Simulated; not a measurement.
# O6La2V2, PBE +U: a self-consistent calculation at fixed positions

Program: an electronic-structure code (development build), plane waves with its own PAW datasets. The cell matches entry 4124856 of the Crystallography Open Database, at 1.008 times its volume per atom.

## Input

Lengths are in Å, energies in eV and positions fractional. Keys for the starting density, mixing and convergence are left out.

```yaml
crystal:
  lattice:
    - [3.9205957, 0.0, 0.0]
    - [0.0, 3.9205957, 0.0]
    - [0.0, 0.0, 7.8411914]
  atoms:
    - { symbol: O, position: [0.5, 0.5, 0.0] }
    - { symbol: O, position: [0.5, 0.5, 0.5] }
    - { symbol: O, position: [0.0, 0.5, 0.25] }
    - { symbol: O, position: [0.0, 0.5, 0.75] }
    - { symbol: O, position: [0.5, 0.0, 0.25] }
    - { symbol: O, position: [0.5, 0.0, 0.75] }
    - { symbol: La, position: [0.0, 0.0, 0.0] }
    - { symbol: La, position: [0.0, 0.0, 0.5] }
    - { symbol: V, position: [0.5, 0.5, 0.25], spin: 2.0 }
    - { symbol: V, position: [0.5, 0.5, 0.75], spin: -2.0 }
kpoints:
  mp_grid: { grid: [5, 5, 3], shift: [0.0, 0.0, 0.5] }
magnetization:
  spin_polarized: true
scf:
  occupations: { method: fermi_dirac }
hamiltonian:
  pseudopotentials: { kind: paw }
  xc: pbe
  hubbard:
    projectors: all-electron-ortho-atomic
    sites: [{ species: V, l: d, u_eff: 6.96 }]
basis:
  ecutwfc: 420
```

## Result

- Free energy: -21734.5959 eV per cell, -2173.4596 eV per atom (its zero depends on the PAW datasets)
- Energy extrapolated to zero smearing: -21734.5959 eV per cell
- Valence electrons: 84
- k-points at the start of the run: 38 (the crystal's symmetry wasn't imposed)
- Spin: collinear
- Total spin moment of the cell: about 0.0 μB

Electrons near each atom are the smooth valence density's integral over a sphere (radii in Å: O 0.95, La 1.40, V 1.40). The spheres may overlap, only waves up to 11 Å⁻¹ are summed, and the values aren't ionic charges. The spin moments are the program's own, from other spheres that don't overlap.

| Atom | Electrons | Spin moment, μB |
|---|---|---|
| O 1 | 5.76 | 0.00 |
| O 2 | 5.76 | 0.00 |
| O 3 | 5.77 | 0.00 |
| O 4 | 5.77 | 0.00 |
| O 5 | 5.77 | 0.00 |
| O 6 | 5.77 | 0.00 |
| La 7 | 8.09 | 0.00 |
| La 8 | 8.09 | 0.00 |
| V 9 | 13.18 | 1.51 |
| V 10 | 13.18 | -1.51 |

Long-wave Fourier components of the smooth valence density, as the integral over the cell of the density times exp(-iG·r), in electrons:

| h k l | d, Å | Re | Im |
|---|---|---|---|
| 0 0 2 | 3.921 | -18.1 | 0.00 |
| 0 1 0 | 3.921 | -18.1 | 0.00 |
| 1 0 0 | 3.921 | -18.1 | 0.00 |
| 0 1 1 | 3.507 | 0.00 | 0.05 |
| 0 1 -1 | 3.507 | 0.00 | 0.05 |
| 0 1 2 | 2.772 | 13.8 | 0.00 |
| 0 1 -2 | 2.772 | 13.8 | 0.00 |
| 1 0 2 | 2.772 | 13.7 | 0.00 |
| 1 0 -2 | 2.772 | 14.0 | 0.00 |
| 1 1 0 | 2.772 | 13.8 | 0.00 |
| 1 -1 0 | 2.772 | 13.8 | 0.00 |
| 1 1 1 | 2.614 | 0.00 | 0.06 |
| 1 1 -1 | 2.614 | 0.00 | -0.11 |
| 1 -1 1 | 2.614 | 0.00 | -0.06 |

This state isn't known to be the ground state.
